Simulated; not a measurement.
# Ce2Mn4, r2SCAN0: a self-consistent calculation at fixed positions

Program: an electronic-structure code (development build), plane waves with its own PAW datasets. The cell is a known structure type with other elements put in, then strained and with its atoms displaced. It was generated, and needn't be a real material.

## Input

Lengths are in Å, energies in eV and positions fractional. Keys for the starting density, mixing and convergence are left out.

```yaml
crystal:
  lattice:
    - [0.099642, 3.748906, 3.901938]
    - [3.968689, -0.02123, 4.022811]
    - [3.868995, 3.770084, 0.078464]
  atoms:
    - { symbol: Ce, position: [0.037145, 0.013584, 0.922667], spin: 1.0 }
    - { symbol: Ce, position: [0.229583, 0.304076, 0.217144], spin: 1.0 }
    - { symbol: Mn, position: [0.5755, 0.670504, 0.659646], spin: -4.5 }
    - { symbol: Mn, position: [0.063501, 0.67782, 0.630827], spin: -4.5 }
    - { symbol: Mn, position: [0.582962, 0.637735, 0.15736], spin: 4.5 }
    - { symbol: Mn, position: [0.656626, 0.094137, 0.642015], spin: -4.5 }
kpoints:
  mp_grid: { grid: [3, 2, 3], shift: [0, 0, 0] }
magnetization:
  spin_polarized: true
scf:
  occupations: { method: fermi_dirac }
hamiltonian:
  pseudopotentials: { kind: paw }
  xc: r2scan0
basis:
  ecutwfc: 500
```

## Result

The hybrid ran on the mesh above. Its density was then corrected to a 4×4×4 mesh, by adding the change that an r2SCAN run showed between the two meshes.

- Free energy: -28785.8771 eV per cell, -4797.6462 eV per atom (its zero depends on the PAW datasets)
- Energy extrapolated to zero smearing: -28785.8690 eV per cell
- Valence electrons: 84
- k-points at the start of the run: 10
- Spin: collinear
- Total spin moment of the cell: about 2.1 μB

Electrons near each atom are the smooth valence density's integral over a sphere (radii in Å: Ce 1.40, Mn 1.40). The spheres may overlap, only waves up to 11 Å⁻¹ are summed, and the values aren't ionic charges. The spin moments are the program's own, from other spheres that don't overlap.

| Atom | Electrons | Spin moment, μB |
|---|---|---|
| Ce 1 | 9.61 | 0.94 |
| Ce 2 | 9.50 | 0.96 |
| Mn 3 | 14.42 | -4.09 |
| Mn 4 | 14.50 | 3.75 |
| Mn 5 | 14.27 | 4.18 |
| Mn 6 | 14.45 | -3.88 |

Long-wave Fourier components of the smooth valence density, as its integral over the cell times exp(-iG·r), in electrons:

| h k l | d, Å | Re | Im |
|---|---|---|---|
| 0 1 0 | 4.538 | -4.12 | 17.0 |
| 1 1 1 | 4.505 | -9.50 | -9.64 |
| 0 0 1 | 4.389 | -8.00 | 15.1 |
| 1 0 0 | 4.357 | -9.00 | 8.25 |
| 1 1 0 | 3.919 | 1.71 | -0.47 |
| 0 1 1 | 3.865 | -8.21 | 5.20 |
| 1 0 1 | 3.770 | -6.99 | -0.60 |
| 1 2 1 | 2.825 | 8.54 | -1.35 |
| 0 1 -1 | 2.732 | 6.48 | -11.6 |
| 2 1 1 | 2.702 | 7.48 | -5.40 |
| 1 1 2 | 2.699 | 7.33 | 6.68 |
| 1 -1 0 | 2.698 | 7.89 | 7.10 |
| 1 0 -1 | 2.684 | 6.98 | -6.87 |
| 1 2 0 | 2.393 | 14.4 | 15.4 |

This state isn't known to be the ground state. A hybrid can settle in a wrong state on a partly filled d or f shell, so these values are doubtful.
